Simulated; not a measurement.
# Au2I6Cs2, r2SCAN: a self-consistent calculation at fixed positions

Program: an electronic-structure code (development build), plane waves with its own PAW datasets. The cell matches entry 2006239 of the Crystallography Open Database, at 0.975 times its volume per atom.

## Input

Lengths are in Å, energies in eV and positions fractional. Keys for the starting density, mixing and convergence are left out.

```yaml
crystal:
  lattice:
    - [0.0, 8.214534, 0.0]
    - [8.214534, 0.0, 0.0]
    - [4.107267, 4.107267, -5.995301]
  atoms:
    - { symbol: Au, position: [0.0, 0.0, 0.0] }
    - { symbol: Au, position: [0.5, 0.5, 0.0] }
    - { symbol: I, position: [0.2258, 0.2258, 0.0] }
    - { symbol: I, position: [0.2258, 0.7742, 0.0] }
    - { symbol: I, position: [0.7742, 0.7742, 0.0] }
    - { symbol: I, position: [0.7742, 0.2258, 0.0] }
    - { symbol: I, position: [0.7139, 0.7139, 0.5722] }
    - { symbol: I, position: [0.2861, 0.2861, 0.4278] }
    - { symbol: Cs, position: [0.75, 0.25, 0.5] }
    - { symbol: Cs, position: [0.25, 0.75, 0.5] }
kpoints:
  mp_grid: { grid: [3, 3, 3], shift: [0.0, 0.0, 0.0] }
magnetization:
  spin_polarized: false
scf:
  occupations: { method: fermi_dirac }
  lower_state_search: "off"
hamiltonian:
  pseudopotentials: { kind: paw }
  xc: r2scan
basis:
  ecutwfc: 500
```

## Result

- Free energy: -82875.2775 eV per cell, -8287.5277 eV per atom (its zero depends on the PAW datasets)
- Energy extrapolated to zero smearing: -82875.2761 eV per cell
- Valence electrons: 158
- k-points at the start of the run: 6
- Spin: not polarised

Electrons near each atom are the smooth valence density's integral over a sphere (radii in Å: Au 1.40, I 1.40, Cs 1.40). The spheres may overlap, only waves up to 11 Å⁻¹ are summed, and the values aren't ionic charges.

| Atom | Electrons |
|---|---|
| Au 1 | 17.95 |
| Au 2 | 17.87 |
| I 3 | 15.11 |
| I 4 | 15.11 |
| I 5 | 15.11 |
| I 6 | 15.11 |
| I 7 | 15.15 |
| I 8 | 15.15 |
| Cs 9 | 6.67 |
| Cs 10 | 6.67 |

Long-wave Fourier components of the smooth valence density, as its integral over the cell times exp(-iG·r), in electrons:

| h k l | d, Å | Re | Im |
|---|---|---|---|
| 0 1 0 | 6.777 | 2.30 | 0.00 |
| 0 1 1 | 6.777 | 2.30 | 0.00 |
| 1 0 0 | 6.777 | 2.30 | 0.00 |
| 1 0 1 | 6.777 | 2.30 | 0.00 |
| 0 0 1 | 5.995 | 52.4 | 0.00 |
| 1 1 1 | 5.809 | 50.5 | 0.00 |
| 1 -1 0 | 5.809 | 50.5 | 0.00 |
| 1 1 0 | 4.172 | 17.0 | 0.00 |
| 1 1 2 | 4.172 | 17.0 | 0.00 |
| 1 -1 1 | 4.172 | 17.0 | 0.00 |
| 1 -1 -1 | 4.172 | 17.0 | 0.00 |
| 0 2 1 | 4.107 | 15.5 | 0.00 |
| 2 0 1 | 4.107 | 15.5 | 0.00 |
| 0 1 2 | 3.594 | 21.6 | 0.00 |

This state isn't known to be the ground state.
